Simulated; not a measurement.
# Eu4Re4As6, a composed functional: a self-consistent calculation at fixed positions

Program: an electronic-structure code (development build), plane waves with its own PAW datasets. The cell is a known structure type with other elements put in, at an estimated volume. It was generated, and needn't be a real material.

## Input

Lengths are in Å, energies in eV and positions fractional. Keys for the starting density, mixing and convergence are left out.

```yaml
crystal:
  lattice:
    - [0.0, 4.336137, 0.0]
    - [8.000149, -2.168069, 0.0]
    - [-0.854107, 2.168069, -9.652037]
  atoms:
    - { symbol: Eu, position: [0.26879, 0.86694, 0.32936] }
    - { symbol: Eu, position: [0.73121, 0.13306, 0.67064] }
    - { symbol: Eu, position: [0.39372, 0.74016, 0.95272] }
    - { symbol: Eu, position: [0.60628, 0.25984, 0.04728] }
    - { symbol: Re, position: [0.04587, 0.77647, 0.68473] }
    - { symbol: Re, position: [0.95413, 0.22353, 0.31527] }
    - { symbol: Re, position: [0.40805, 0.47457, 0.65847] }
    - { symbol: Re, position: [0.59195, 0.52543, 0.34153] }
    - { symbol: As, position: [0.08043, 0.04242, 0.88156] }
    - { symbol: As, position: [0.91957, 0.95758, 0.11844] }
    - { symbol: As, position: [0.15973, 0.50411, 0.18465] }
    - { symbol: As, position: [0.84027, 0.49589, 0.81535] }
    - { symbol: As, position: [0.37301, 0.21705, 0.47103] }
    - { symbol: As, position: [0.62699, 0.78295, 0.52897] }
kpoints:
  mp_grid: { grid: [5, 3, 2], shift: [0.5, 0.5, 0.5] }
magnetization:
  spin_polarized: false
scf:
  occupations: { method: fermi_dirac }
  lower_state_search: standard
hamiltonian:
  pseudopotentials: { kind: paw }
  xc: { exchange: r2scan, correlation: pbe }
basis:
  ecutwfc: 500
```

## Result

- Free energy: -107790.2371 eV per cell, -7699.3026 eV per atom (its zero depends on the PAW datasets)
- Energy extrapolated to zero smearing: -107789.9170 eV per cell
- Valence electrons: 218
- k-points at the start of the run: 15
- Spin: not polarised

Electrons near each atom are the smooth valence density's integral over a sphere (radii in Å: Eu 1.40, Re 1.40, As 1.40). The spheres may overlap, only waves up to 11 Å⁻¹ are summed, and the values aren't ionic charges.

| Atom | Electrons |
|---|---|
| Eu 1 | 14.66 |
| Eu 2 | 14.66 |
| Eu 3 | 14.65 |
| Eu 4 | 14.65 |
| Re 5 | 13.34 |
| Re 6 | 13.34 |
| Re 7 | 13.31 |
| Re 8 | 13.31 |
| As 9 | 14.19 |
| As 10 | 14.19 |
| As 11 | 14.24 |
| As 12 | 14.24 |
| As 13 | 14.25 |
| As 14 | 14.25 |

Long-wave Fourier components of the smooth valence density, as its integral over the cell times exp(-iG·r), in electrons:

| h k l | d, Å | Re | Im |
|---|---|---|---|
| 0 0 1 | 9.652 | -7.10 | 0.00 |
| 0 1 0 | 7.969 | 0.99 | 0.00 |
| 0 1 -1 | 6.430 | 13.0 | 0.00 |
| 0 1 1 | 5.895 | -4.66 | 0.00 |
| 0 0 2 | 4.826 | -9.80 | 0.00 |
| 0 1 -2 | 4.299 | 20.5 | 0.00 |
| 1 -1 1 | 4.109 | -2.05 | 0.00 |
| 1 0 0 | 4.109 | -2.06 | 0.00 |
| 1 0 1 | 4.070 | 6.81 | 0.00 |
| 1 -1 0 | 4.070 | 6.83 | 0.00 |
| 0 2 0 | 3.985 | -3.47 | 0.00 |
| 0 1 2 | 3.976 | 17.6 | 0.00 |
| 0 2 -1 | 3.803 | 6.48 | 0.00 |
| 0 2 1 | 3.574 | 34.6 | 0.00 |

This state isn't known to be the ground state.
